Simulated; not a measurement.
# Co2Zn2K2, PBE: a self-consistent calculation at fixed positions

Program: an electronic-structure code (development build), plane waves with its own PAW datasets. The cell is a known structure type with other elements put in, at an estimated volume. It was generated, and needn't be a real material.

## Input

Lengths are in Å, energies in eV and positions fractional. Keys for the starting density, mixing and convergence are left out.

```yaml
crystal:
  lattice:
    - [1.957227, 3.390014, 0.0]
    - [-1.957227, 3.390014, 0.0]
    - [0.0, 0.0, 9.704786]
  atoms:
    - { symbol: Co, position: [0.3333, 0.3334, 0.25] }
    - { symbol: Co, position: [0.6666, 0.6667, 0.75] }
    - { symbol: Zn, position: [0.3333, 0.3334, 0.75] }
    - { symbol: Zn, position: [0.6666, 0.6667, 0.25] }
    - { symbol: K, position: [0.0, 0.0, 0.0] }
    - { symbol: K, position: [0.0, 0.0, 0.5] }
kpoints:
  mp_grid: { grid: [5, 5, 2], shift: [0.0, 0.0, 0.0] }
magnetization:
  spin_polarized: false
scf:
  occupations: { method: fermi_dirac, width: 0.0148 }
  lower_state_search: "off"
hamiltonian:
  pseudopotentials: { kind: paw }
  xc: pbe
basis:
  ecutwfc: 420
```

## Result

- Free energy: -19961.2011 eV per cell, -3326.8669 eV per atom (its zero depends on the PAW datasets)
- Energy extrapolated to zero smearing: -19961.1917 eV per cell
- Valence electrons: 76
- k-points at the start of the run: 18
- Spin: not polarised

Electrons near each atom are the smooth valence density's integral over a sphere (radii in Å: Co 1.39, Zn 1.40, K 1.40). The spheres may overlap, only waves up to 11 Å⁻¹ are summed, and the values aren't ionic charges.

| Atom | Electrons |
|---|---|
| Co 1 | 16.59 |
| Co 2 | 16.59 |
| Zn 3 | 11.55 |
| Zn 4 | 11.55 |
| K 5 | 7.91 |
| K 6 | 7.91 |

Long-wave Fourier components of the smooth valence density, as its integral over the cell times exp(-iG·r), in electrons:

| h k l | d, Å | Re | Im |
|---|---|---|---|
| 0 0 2 | 4.852 | -37.0 | 0.00 |
| 0 1 0 | 3.390 | -11.1 | 0.01 |
| 1 0 0 | 3.390 | -11.1 | -0.01 |
| 1 1 0 | 3.390 | -11.1 | 0.00 |
| 0 1 1 | 3.200 | -7.49 | 0.00 |
| 0 1 -1 | 3.200 | 7.49 | 0.00 |
| 1 0 1 | 3.200 | -7.49 | 0.00 |
| 1 0 -1 | 3.200 | 7.49 | 0.00 |
| 1 1 1 | 3.200 | 7.49 | 0.00 |
| 1 1 -1 | 3.200 | -7.49 | 0.00 |
| 0 1 2 | 2.779 | 29.5 | -0.01 |
| 0 1 -2 | 2.779 | 29.5 | -0.01 |
| 1 0 2 | 2.779 | 29.5 | 0.01 |
| 1 0 -2 | 2.779 | 29.5 | 0.01 |

This state isn't known to be the ground state.
